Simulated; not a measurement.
# Ba2Th2O6, a composed functional: a self-consistent calculation at fixed positions

Program: an electronic-structure code (development build), plane waves with its own PAW datasets. The cell is strained, with displaced atoms. It was generated, and needn't be a real material.

## Input

Lengths are in Å, energies in eV and positions fractional. Keys for the starting density, mixing and convergence are left out.

```yaml
crystal:
  lattice:
    - [4.592735, -0.066303, -4.549405]
    - [-0.022101, 4.300189, 0.044202]
    - [4.517907, 0.022102, 4.474577]
  atoms:
    - { symbol: Ba, position: [0.988184, 0.013523, 0.999763] }
    - { symbol: Ba, position: [0.493141, 0.989498, 0.503771] }
    - { symbol: Th, position: [0.007042, 0.479806, 0.518498] }
    - { symbol: Th, position: [0.498513, 0.499962, 0.007807] }
    - { symbol: O, position: [0.26066, 0.486371, 0.251733] }
    - { symbol: O, position: [0.750883, 0.516636, 0.753398] }
    - { symbol: O, position: [0.242169, 0.498554, 0.733072] }
    - { symbol: O, position: [0.752351, 0.495624, 0.249097] }
    - { symbol: O, position: [0.008131, 0.996486, 0.503744] }
    - { symbol: O, position: [0.490627, 0.982504, 0.004161] }
kpoints:
  mp_grid: { grid: [3, 4, 3], shift: [0.0, 0.5, 0.5] }
magnetization:
  spin_polarized: false
scf:
  occupations: { method: fermi_dirac }
  lower_state_search: "off"
hamiltonian:
  pseudopotentials: { kind: paw }
  xc: { exchange: { rpw86: 0.15, slater: 0.85 }, correlation: pbesol }
basis:
  ecutwfc: 420
```

## Result

- Free energy: -40609.0654 eV per cell, -4060.9065 eV per atom (its zero depends on the PAW datasets)
- Energy extrapolated to zero smearing: -40609.0654 eV per cell
- Valence electrons: 80
- k-points at the start of the run: 18
- Spin: not polarised

Electrons near each atom are the smooth valence density's integral over a sphere (radii in Å: Ba 1.40, Th 1.40, O 0.95). The spheres may overlap, only waves up to 11 Å⁻¹ are summed, and the values aren't ionic charges.

| Atom | Electrons |
|---|---|
| Ba 1 | 7.28 |
| Ba 2 | 7.28 |
| Th 3 | 9.19 |
| Th 4 | 9.09 |
| O 5 | 5.65 |
| O 6 | 5.65 |
| O 7 | 5.71 |
| O 8 | 5.61 |
| O 9 | 5.74 |
| O 10 | 5.74 |

Long-wave Fourier components of the smooth valence density, as its integral over the cell times exp(-iG·r), in electrons:

| h k l | d, Å | Re | Im |
|---|---|---|---|
| 1 0 0 | 6.463 | 0.01 | -0.85 |
| 0 0 1 | 6.358 | -0.50 | 0.71 |
| 1 0 1 | 4.555 | -13.3 | 3.59 |
| 1 0 -1 | 4.511 | -13.3 | -0.20 |
| 0 1 0 | 4.299 | -13.0 | -0.34 |
| 1 -1 0 | 3.615 | 0.87 | 1.64 |
| 0 1 1 | 3.574 | -0.63 | 0.25 |
| 0 1 -1 | 3.550 | 1.31 | 0.66 |
| 1 1 0 | 3.545 | -0.78 | -1.91 |
| 2 0 0 | 3.232 | 7.26 | 1.04 |
| 0 0 2 | 3.179 | 6.92 | -2.85 |
| 1 -1 -1 | 3.144 | 6.75 | 0.51 |
| 1 -1 1 | 3.142 | 6.50 | -1.10 |
| 1 1 1 | 3.111 | 6.57 | -1.88 |

This state isn't known to be the ground state.
